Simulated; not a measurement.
# F6TlBi3, PBE: a self-consistent calculation at fixed positions

Program: an electronic-structure code (development build), plane waves with its own PAW datasets. The cell is a known structure type with other elements put in, then strained and with its atoms displaced. It was generated, and needn't be a real material.

## Input

Lengths are in Å, energies in eV and positions fractional. Keys for the starting density, mixing and convergence are left out.

```yaml
crystal:
  lattice:
    - [-0.019202, 6.069284, -0.027372]
    - [6.244124, -0.019202, -0.021986]
    - [3.128068, 3.044472, -4.288017]
  atoms:
    - { symbol: F, position: [0.003226, 0.30266, 0.99969] }
    - { symbol: F, position: [0.281569, 0.991281, 0.02032] }
    - { symbol: F, position: [0.983132, 0.705201, 0.994719] }
    - { symbol: F, position: [0.705627, 0.005623, 0.993942] }
    - { symbol: Tl, position: [0.988002, 0.998792, 0.022243] }
    - { symbol: F, position: [0.206805, 0.199409, 0.583639] }
    - { symbol: F, position: [0.774481, 0.8061, 0.409014] }
    - { symbol: Bi, position: [0.482247, 0.508626, 0.007533] }
    - { symbol: Bi, position: [0.750258, 0.232995, 0.510177] }
    - { symbol: Bi, position: [0.249822, 0.722449, 0.528513] }
kpoints:
  mp_grid: { grid: [4, 4, 4], shift: [0.5, 0.5, 0.0] }
magnetization:
  spin_polarized: false
scf:
  occupations: { method: fermi_dirac }
  lower_state_search: "off"
hamiltonian:
  pseudopotentials: { kind: paw }
  xc: pbe
basis:
  ecutwfc: 420
```

## Result

- Free energy: -53468.1614 eV per cell, -5346.8161 eV per atom (its zero depends on the PAW datasets)
- Energy extrapolated to zero smearing: -53468.1089 eV per cell
- Valence electrons: 100
- k-points at the start of the run: 32
- Spin: not polarised

Electrons near each atom are the smooth valence density's integral over a sphere (radii in Å: F 0.96, Tl 1.40, Bi 1.40). The spheres may overlap, only waves up to 11 Å⁻¹ are summed, and the values aren't ionic charges.

| Atom | Electrons |
|---|---|
| F 1 | 6.89 |
| F 2 | 6.90 |
| F 3 | 6.81 |
| F 4 | 6.89 |
| Tl 5 | 14.31 |
| F 6 | 6.82 |
| F 7 | 7.03 |
| Bi 8 | 12.69 |
| Bi 9 | 12.57 |
| Bi 10 | 12.58 |

Long-wave Fourier components of the smooth valence density, as its integral over the cell times exp(-iG·r), in electrons:

| h k l | d, Å | Re | Im |
|---|---|---|---|
| 0 1 1 | 5.055 | 9.31 | -0.48 |
| 0 1 0 | 5.020 | 10.8 | 0.79 |
| 1 0 1 | 4.966 | 12.6 | -0.43 |
| 1 0 0 | 4.923 | 10.9 | 0.04 |
| 1 -1 0 | 4.366 | 4.71 | 5.93 |
| 1 1 1 | 4.338 | 3.18 | -0.14 |
| 0 0 1 | 4.263 | 13.1 | 0.23 |
| 0 2 1 | 3.122 | 44.4 | 0.27 |
| 1 1 2 | 3.058 | 13.2 | -4.16 |
| 1 -1 1 | 3.052 | 15.3 | -4.67 |
| 1 -1 -1 | 3.048 | 15.6 | 1.93 |
| 2 0 1 | 3.034 | 42.6 | 1.88 |
| 1 1 0 | 3.023 | 15.1 | 2.65 |
| 1 -2 -1 | 2.648 | -10.8 | -1.35 |

This state isn't known to be the ground state.
